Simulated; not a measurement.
# Co2P2S2, r2SCAN: a self-consistent calculation at fixed positions

Program: an electronic-structure code (development build), plane waves with its own PAW datasets. The cell is a known structure type with other elements put in, at an estimated volume. It was generated, and needn't be a real material.

## Input

Lengths are in Å, energies in eV and positions fractional. Keys for the starting density, mixing and convergence are left out.

```yaml
crystal:
  lattice:
    - [4.51281773, 0.0, 0.0]
    - [0.0, 5.42390202, 0.0]
    - [-0.01153088, 0.0, 3.30253817]
  atoms:
    - { symbol: Co, position: [0.24824, 0.0, 0.2448] }
    - { symbol: Co, position: [0.75176, 0.5, 0.7552] }
    - { symbol: P, position: [0.04766, 0.37149, 0.25547] }
    - { symbol: P, position: [0.95234, 0.87149, 0.74453] }
    - { symbol: S, position: [0.44104, 0.62236, 0.24239] }
    - { symbol: S, position: [0.55896, 0.12236, 0.75761] }
kpoints:
  mp_grid: { grid: [4, 4, 5], shift: [0.0, 0.0, 0.5] }
magnetization:
  spin_polarized: false
scf:
  occupations: { method: fermi_dirac, width: 0.1087 }
  lower_state_search: "off"
hamiltonian:
  pseudopotentials: { kind: paw }
  xc: r2scan
basis:
  ecutwfc: 500
```

## Result

- Free energy: -13596.6415 eV per cell, -2266.1069 eV per atom (its zero depends on the PAW datasets)
- Energy extrapolated to zero smearing: -13596.6376 eV per cell
- Valence electrons: 56
- k-points at the start of the run: 33
- Spin: not polarised

Electrons near each atom are the smooth valence density's integral over a sphere (radii in Å: Co 1.39, P 1.39, S 1.32). The spheres may overlap, only waves up to 11 Å⁻¹ are summed, and the values aren't ionic charges.

| Atom | Electrons |
|---|---|
| Co 1 | 17.57 |
| Co 2 | 17.57 |
| P 3 | 4.89 |
| P 4 | 4.89 |
| S 5 | 5.61 |
| S 6 | 5.61 |

Long-wave Fourier components of the smooth valence density, as the integral over the cell of the density times exp(-iG·r), in electrons:

| h k l | d, Å | Re | Im |
|---|---|---|---|
| 1 0 0 | 4.513 | -1.27 | 0.00 |
| 1 1 0 | 3.469 | 0.62 | -24.5 |
| 1 -1 0 | 3.469 | -0.62 | -24.5 |
| 0 0 1 | 3.303 | 1.02 | 0.00 |
| 0 1 1 | 2.821 | 1.02 | -19.1 |
| 0 1 -1 | 2.821 | -1.02 | 19.1 |
| 0 2 0 | 2.712 | 24.0 | -1.62 |
| 1 0 -1 | 2.670 | 25.7 | 0.00 |
| 1 0 1 | 2.661 | -26.1 | 0.00 |
| 1 1 -1 | 2.395 | 3.27 | 0.56 |
| 1 -1 -1 | 2.395 | -3.27 | 0.56 |
| 1 1 1 | 2.389 | -3.14 | -1.95 |
| 1 -1 1 | 2.389 | 3.14 | -1.95 |
| 1 2 0 | 2.325 | 0.15 | 4.24 |

This state isn't known to be the ground state. Spin polarisation was switched off, and a magnetic state may lie much lower.
